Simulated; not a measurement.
# Hf, r2SCAN: a self-consistent calculation at fixed positions

Program: an electronic-structure code (development build), plane waves with its own PAW datasets. The system is an isolated atom, molecule or cluster in a periodic box.

## Input

Lengths are in Å, energies in eV and positions fractional. Keys for the starting density, mixing and convergence are left out.

```yaml
crystal:
  lattice:
    - [8.65544, 0.0, 0.0]
    - [0.0, 8.65544, 0.0]
    - [0.0, 0.0, 8.65544]
  atoms:
    - { symbol: Hf, position: [0.5, 0.5, 0.5], spin: 2.0 }
kpoints:
  mp_grid: { grid: [1, 1, 1], shift: [0.0, 0.0, 0.0] }
magnetization:
  spin_polarized: true
scf:
  occupations: { method: fermi_dirac }
hamiltonian:
  pseudopotentials: { kind: paw }
  xc: r2scan
basis:
  ecutwfc: 500
```

## Result

- Free energy: -15726.7721 eV per cell, -15726.7721 eV per atom (its zero depends on the PAW datasets)
- Energy extrapolated to zero smearing: -15726.7705 eV per cell
- Valence electrons: 26
- k-points at the start of the run: 1
- Spin: collinear
- Total spin moment of the cell: about 2.0 μB

Electrons near each atom are the smooth valence density's integral over a sphere (radii in Å: Hf 1.40). The spheres may overlap, only waves up to 11 Å⁻¹ are summed, and the values aren't ionic charges. The spin moments are the program's own, from other spheres that don't overlap.

| Atom | Electrons | Spin moment, μB |
|---|---|---|
| Hf 1 | 23.68 | 2.00 |

Long-wave Fourier components of the smooth valence density, as its integral over the cell times exp(-iG·r), in electrons:

| h k l | d, Å | Re | Im |
|---|---|---|---|
| 0 0 1 | 8.655 | -24.4 | 0.00 |
| 0 1 0 | 8.655 | -24.4 | 0.00 |
| 1 0 0 | 8.655 | -24.4 | 0.00 |
| 0 1 1 | 6.120 | 23.0 | 0.00 |
| 0 1 -1 | 6.120 | 23.0 | 0.00 |
| 1 0 1 | 6.120 | 23.0 | 0.00 |
| 1 0 -1 | 6.120 | 23.0 | 0.00 |
| 1 1 0 | 6.120 | 23.0 | 0.00 |
| 1 -1 0 | 6.120 | 23.0 | 0.00 |
| 1 1 1 | 4.997 | -21.8 | 0.00 |
| 1 1 -1 | 4.997 | -21.8 | 0.00 |
| 1 -1 1 | 4.997 | -21.8 | 0.00 |
| 1 -1 -1 | 4.997 | -21.8 | 0.00 |
| 0 0 2 | 4.328 | 20.9 | 0.00 |

This state isn't known to be the ground state.
